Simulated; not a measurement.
# Ni2Ta2N2, ωPBEh: a self-consistent calculation at fixed positions

Program: an electronic-structure code (development build), plane waves with its own PAW datasets. The cell is a known structure type with other elements put in, at an estimated volume. It was generated, and needn't be a real material.

## Input

Lengths are in Å, energies in eV and positions fractional. Keys for the starting density, mixing and convergence are left out.

```yaml
crystal:
  lattice:
    - [2.99263636, 0.0, 0.0]
    - [0.0, 2.99263636, 0.0]
    - [0.0, 0.0, 7.5762944]
  atoms:
    - { symbol: Ni, position: [0.0, 0.5, 0.9], spin: 2.0 }
    - { symbol: Ni, position: [0.5, 0.0, 0.1], spin: 2.0 }
    - { symbol: Ta, position: [0.0, 0.5, 0.335], spin: 0.0 }
    - { symbol: Ta, position: [0.5, 0.0, 0.665], spin: 0.0 }
    - { symbol: "N", position: [0.0, 0.5, 0.617], spin: 0.0 }
    - { symbol: "N", position: [0.5, 0.0, 0.383], spin: 0.0 }
kpoints:
  mp_grid: { grid: [6, 6, 3], shift: [0, 0, 0] }
magnetization:
  spin_polarized: true
scf:
  occupations: { method: fermi_dirac, width: 0.0224 }
hamiltonian:
  pseudopotentials: { kind: paw }
  xc: wpbeh
basis:
  ecutwfc: 420
```

## Result

- Free energy: -32294.3921 eV per cell, -5382.3987 eV per atom (its zero depends on the PAW datasets)
- Energy extrapolated to zero smearing: -32294.3921 eV per cell
- Valence electrons: 72
- k-points at the start of the run: 20
- Spin: collinear
- Total spin moment of the cell: about 0.5 μB

Electrons near each atom are the smooth valence density's integral over a sphere (radii in Å: Ni 1.38, Ta 1.40, N 1.02). The spheres may overlap, only waves up to 11 Å⁻¹ are summed, and the values aren't ionic charges. The spin moments are the program's own, from other spheres that don't overlap.

| Atom | Electrons | Spin moment, μB |
|---|---|---|
| Ni 1 | 17.80 | -0.21 |
| Ni 2 | 17.71 | 0.82 |
| Ta 3 | 11.56 | 0.00 |
| Ta 4 | 11.54 | 0.00 |
| N 5 | 5.21 | -0.02 |
| N 6 | 5.22 | 0.00 |

Long-wave Fourier components of the smooth valence density, as its integral over the cell times exp(-iG·r), in electrons:

| h k l | d, Å | Re | Im |
|---|---|---|---|
| 0 0 1 | 7.576 | 9.20 | 0.01 |
| 0 0 2 | 3.788 | 2.19 | 0.07 |
| 0 1 0 | 2.993 | -0.04 | 0.00 |
| 1 0 0 | 2.993 | 0.08 | 0.00 |
| 0 1 1 | 2.783 | -0.02 | -9.54 |
| 0 1 -1 | 2.783 | -0.02 | 9.54 |
| 1 0 1 | 2.783 | 0.07 | 9.54 |
| 1 0 -1 | 2.783 | 0.07 | -9.54 |
| 0 0 3 | 2.525 | 6.01 | 0.06 |
| 0 1 2 | 2.348 | 0.01 | -25.3 |
| 0 1 -2 | 2.348 | 0.01 | 25.3 |
| 1 0 2 | 2.348 | 0.03 | 25.3 |
| 1 0 -2 | 2.348 | 0.03 | -25.3 |
| 1 1 0 | 2.116 | -34.1 | 0.00 |

This state isn't known to be the ground state.
